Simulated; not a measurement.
# Mn2C2O6, PBE: a self-consistent calculation at fixed positions

Program: an electronic-structure code (development build), plane waves with its own PAW datasets. The cell is a known structure type with other elements put in, at an estimated volume. It was generated, and needn't be a real material.

## Input

Lengths are in Å, energies in eV and positions fractional. Keys for the starting density, mixing and convergence are left out.

```yaml
crystal:
  lattice:
    - [4.73577, 0.0, 0.0]
    - [-2.367885, 4.101297, 0.0]
    - [-2.367885, 1.367096, 5.04381]
  atoms:
    - { symbol: Mn, position: [0.0, 0.0, 0.0], spin: 4.5 }
    - { symbol: Mn, position: [0.5, 0.5, 0.5], spin: -4.5 }
    - { symbol: C, position: [0.25, 0.75, 0.75], spin: 0.0 }
    - { symbol: C, position: [0.75, 0.25, 0.25], spin: 0.0 }
    - { symbol: O, position: [0.9701, 0.4701, 0.75], spin: 0.0 }
    - { symbol: O, position: [0.5299, 0.75, 0.75], spin: 0.0 }
    - { symbol: O, position: [0.25, 0.0299, 0.75], spin: 0.0 }
    - { symbol: O, position: [0.0299, 0.5299, 0.25], spin: 0.0 }
    - { symbol: O, position: [0.4701, 0.25, 0.25], spin: 0.0 }
    - { symbol: O, position: [0.75, 0.9701, 0.25], spin: 0.0 }
kpoints:
  mp_grid: { grid: [5, 5, 4], shift: [0.5, 0.5, 0.5] }
magnetization:
  spin_polarized: true
  magnetic_field: 8.39
scf:
  occupations: { method: fermi_dirac }
hamiltonian:
  pseudopotentials: { kind: paw }
  xc: pbe
basis:
  ecutwfc: 420
```

## Result

- Free energy: -11703.1922 eV per cell, -1170.3192 eV per atom (its zero depends on the PAW datasets)
- Energy extrapolated to zero smearing: -11703.1922 eV per cell
- Valence electrons: 74
- k-points at the start of the run: 50
- Spin: collinear
- Total spin moment of the cell: about 0.0 μB

Electrons near each atom are the smooth valence density's integral over a sphere (radii in Å: Mn 1.40, C 1.06, O 0.95). The spheres may overlap, only waves up to 11 Å⁻¹ are summed, and the values aren't ionic charges. The spin moments are the program's own, from other spheres that don't overlap.

| Atom | Electrons | Spin moment, μB |
|---|---|---|
| Mn 1 | 14.28 | 4.07 |
| Mn 2 | 14.28 | -4.07 |
| C 3 | 5.52 | 0.00 |
| C 4 | 5.52 | 0.00 |
| O 5 | 5.93 | 0.00 |
| O 6 | 5.93 | 0.00 |
| O 7 | 5.93 | 0.00 |
| O 8 | 5.93 | 0.00 |
| O 9 | 5.93 | 0.00 |
| O 10 | 5.93 | 0.00 |

Long-wave Fourier components of the smooth valence density, as its integral over the cell times exp(-iG·r), in electrons:

| h k l | d, Å | Re | Im |
|---|---|---|---|
| 1 0 -1 | 3.606 | 11.7 | 0.00 |
| 1 -1 0 | 3.606 | 11.7 | 0.00 |
| 0 1 1 | 3.606 | 11.7 | 0.00 |
| 0 1 -1 | 2.781 | 28.7 | 0.00 |
| 1 0 1 | 2.781 | 28.7 | 0.00 |
| 1 -1 -2 | 2.781 | 28.7 | 0.00 |
| 0 0 2 | 2.522 | -8.27 | 0.00 |
| 2 -1 -1 | 2.368 | 10.9 | 0.00 |
| 1 1 0 | 2.368 | 10.9 | 0.00 |
| 1 -2 -1 | 2.368 | 10.9 | 0.00 |
| 2 -1 0 | 2.143 | -15.5 | 0.00 |
| 2 -1 -2 | 2.143 | 15.5 | 0.00 |
| 1 1 1 | 2.143 | 15.5 | 0.00 |
| 1 -2 0 | 2.143 | 15.5 | 0.00 |

This state isn't known to be the ground state.
